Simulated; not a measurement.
# SeRu, PBE: a self-consistent calculation at fixed positions

Program: an electronic-structure code (development build), plane waves with its own PAW datasets. The system is an isolated atom, molecule or cluster in a periodic box.

## Input

Lengths are in Å, energies in eV and positions fractional. Keys for the starting density, mixing and convergence are left out.

```yaml
crystal:
  lattice:
    - [8.690733, 0.0, 0.0]
    - [0.0, 11.070061, 0.0]
    - [0.0, 0.0, 13.869852]
  atoms:
    - { symbol: Se, position: [0.579323, 0.566974, 0.375167] }
    - { symbol: Ru, position: [0.571365, 0.437957, 0.198046] }
kpoints:
  mp_grid: { grid: [1, 1, 1], shift: [0.0, 0.0, 0.0] }
magnetization:
  spin_polarized: false
scf:
  occupations: { method: fermi_dirac }
  lower_state_search: "off"
hamiltonian:
  pseudopotentials: { kind: paw }
  xc: pbe
basis:
  ecutwfc: 420
```

## Result

- Free energy: -11339.8039 eV per cell, -5669.9020 eV per atom (its zero depends on the PAW datasets)
- Energy extrapolated to zero smearing: -11339.4962 eV per cell
- Valence electrons: 32
- k-points at the start of the run: 1
- Spin: not polarised

Electrons near each atom are the smooth valence density's integral over a sphere (radii in Å: Se 1.40, Ru 1.40). The spheres may overlap, only waves up to 11 Å⁻¹ are summed, and the values aren't ionic charges.

| Atom | Electrons |
|---|---|
| Se 1 | 14.58 |
| Ru 2 | 14.47 |

Long-wave Fourier components of the smooth valence density, as its integral over the cell times exp(-iG·r), in electrons:

| h k l | d, Å | Re | Im |
|---|---|---|---|
| 0 0 1 | 13.870 | -6.35 | -25.8 |
| 0 1 0 | 11.070 | -28.3 | 0.67 |
| 1 0 0 | 8.691 | -26.7 | 13.7 |
| 0 1 1 | 8.652 | 4.68 | 16.7 |
| 0 1 -1 | 8.652 | 6.40 | -29.0 |
| 1 0 1 | 7.364 | 16.1 | 18.5 |
| 1 0 -1 | 7.364 | -5.80 | -24.7 |
| 0 0 2 | 6.935 | -11.5 | 6.27 |
| 1 1 0 | 6.836 | 23.1 | -12.6 |
| 1 -1 0 | 6.836 | 24.2 | -11.7 |
| 1 1 1 | 6.132 | -10.8 | -11.5 |
| 1 1 -1 | 6.132 | 7.10 | 27.1 |
| 1 -1 1 | 6.132 | -17.7 | -21.4 |
| 1 -1 -1 | 6.132 | 3.31 | 16.6 |

This state isn't known to be the ground state.
